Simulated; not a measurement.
# O6Cu3LuBa2, r2SCAN: a self-consistent calculation at fixed positions

Program: an electronic-structure code (development build), plane waves with its own PAW datasets. The cell is strained, with displaced atoms. It was generated, and needn't be a real material.

## Input

Lengths are in Å, energies in eV and positions fractional. Keys for the starting density, mixing and convergence are left out.

```yaml
crystal:
  lattice:
    - [3.833178, 0.002133, -0.005851]
    - [0.002133, 3.837917, -0.001272]
    - [-0.018043, -0.003921, 11.817482]
  atoms:
    - { symbol: O, position: [0.972957, 0.013709, 0.154322] }
    - { symbol: O, position: [0.042323, 0.076938, 0.843634] }
    - { symbol: Cu, position: [0.017088, 0.975349, 0.37262] }
    - { symbol: Cu, position: [0.953841, 0.009399, 0.636231] }
    - { symbol: Lu, position: [0.515867, 0.475714, 0.478988] }
    - { symbol: Ba, position: [0.555084, 0.519174, 0.190208] }
    - { symbol: Ba, position: [0.455903, 0.538224, 0.808696] }
    - { symbol: Cu, position: [0.955383, 0.057008, 0.996736] }
    - { symbol: O, position: [0.953129, 0.480124, 0.379813] }
    - { symbol: O, position: [0.530089, 0.984922, 0.38392] }
    - { symbol: O, position: [0.009802, 0.447251, 0.614644] }
    - { symbol: O, position: [0.480552, 0.090715, 0.622037] }
kpoints:
  mp_grid: { grid: [5, 5, 2], shift: [0.0, 0.0, 0.0] }
magnetization:
  spin_polarized: false
scf:
  occupations: { method: cold, width: 0.156 }
  lower_state_search: "off"
hamiltonian:
  pseudopotentials: { kind: paw }
  xc: r2scan
basis:
  ecutwfc: 500
```

## Result

- Free energy: -49985.0836 eV per cell, -4165.4236 eV per atom (its zero depends on the PAW datasets)
- Energy extrapolated to zero smearing: -49985.0780 eV per cell
- Valence electrons: 138
- k-points at the start of the run: 26
- Spin: not polarised

Electrons near each atom are the smooth valence density's integral over a sphere (radii in Å: O 0.95, Cu 1.40, Lu 1.40, Ba 1.40). The spheres may overlap, only waves up to 11 Å⁻¹ are summed, and the values aren't ionic charges.

| Atom | Electrons |
|---|---|
| O 1 | 5.67 |
| O 2 | 5.68 |
| Cu 3 | 19.34 |
| Cu 4 | 19.50 |
| Lu 5 | 23.16 |
| Ba 6 | 7.42 |
| Ba 7 | 7.39 |
| Cu 8 | 18.97 |
| O 9 | 5.80 |
| O 10 | 5.80 |
| O 11 | 5.74 |
| O 12 | 5.70 |

Long-wave Fourier components of the smooth valence density, as its integral over the cell times exp(-iG·r), in electrons:

| h k l | d, Å | Re | Im |
|---|---|---|---|
| 0 0 1 | 11.817 | -34.6 | -2.01 |
| 0 0 2 | 5.909 | 22.8 | 6.53 |
| 0 0 3 | 3.939 | 16.2 | -9.03 |
| 0 1 0 | 3.838 | 26.7 | -12.7 |
| 1 0 0 | 3.833 | 27.5 | 10.6 |
| 0 1 -1 | 3.651 | 8.76 | -4.36 |
| 0 1 1 | 3.650 | 20.9 | 1.55 |
| 1 0 -1 | 3.649 | 13.2 | -3.10 |
| 1 0 1 | 3.643 | 17.9 | 2.07 |
| 1 0 -2 | 3.220 | -8.60 | 9.04 |
| 0 1 -2 | 3.220 | 1.37 | -4.14 |
| 0 1 2 | 3.218 | -8.26 | -12.1 |
| 1 0 2 | 3.211 | 2.55 | 1.86 |
| 0 0 4 | 2.954 | -22.6 | 12.8 |

This state isn't known to be the ground state.
